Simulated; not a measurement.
# Sb, PBE: a self-consistent calculation at fixed positions

Program: an electronic-structure code (development build), plane waves with its own PAW datasets. The system is an isolated atom, molecule or cluster in a periodic box.

## Input

Lengths are in Å, energies in eV and positions fractional. Keys for the starting density, mixing and convergence are left out.

```yaml
crystal:
  lattice:
    - [9.246925, 0.0, 0.0]
    - [0.0, 7.537914, 0.0]
    - [0.0, 0.0, 6.936581]
  atoms:
    - { symbol: Sb, position: [0.333084, 0.341818, 0.513815] }
kpoints:
  mp_grid: { grid: [1, 1, 1], shift: [0.0, 0.0, 0.0] }
magnetization:
  spin_polarized: false
scf:
  occupations: { method: fermi_dirac }
  lower_state_search: "off"
hamiltonian:
  pseudopotentials: { kind: paw }
  xc: pbe
basis:
  ecutwfc: 420
```

## Result

- Free energy: -6480.7114 eV per cell, -6480.7114 eV per atom (its zero depends on the PAW datasets)
- Energy extrapolated to zero smearing: -6480.5038 eV per cell
- Valence electrons: 15
- k-points at the start of the run: 1
- Spin: not polarised

Electrons near each atom are the smooth valence density's integral over a sphere (radii in Å: Sb 1.40). The spheres may overlap, only waves up to 11 Å⁻¹ are summed, and the values aren't ionic charges.

| Atom | Electrons |
|---|---|
| Sb 1 | 12.80 |

Long-wave Fourier components of the smooth valence density, as its integral over the cell times exp(-iG·r), in electrons:

| h k l | d, Å | Re | Im |
|---|---|---|---|
| 1 0 0 | 9.247 | -6.95 | -12.1 |
| 0 1 0 | 7.538 | -7.35 | -11.3 |
| 0 0 1 | 6.937 | -13.2 | 1.15 |
| 1 1 0 | 5.843 | -5.74 | 11.2 |
| 1 -1 0 | 5.843 | 12.6 | 0.69 |
| 1 0 1 | 5.549 | 7.11 | 10.2 |
| 1 0 -1 | 5.549 | 5.24 | 11.3 |
| 0 1 1 | 5.104 | 7.43 | 9.50 |
| 0 1 -1 | 5.104 | 5.68 | 10.6 |
| 2 0 0 | 4.623 | -5.79 | 9.95 |
| 1 1 1 | 4.469 | 4.28 | -10.5 |
| 1 1 -1 | 4.469 | 6.03 | -9.65 |
| 1 -1 1 | 4.469 | -11.4 | 0.36 |
| 1 -1 -1 | 4.469 | -11.3 | -1.61 |

This state isn't known to be the ground state.
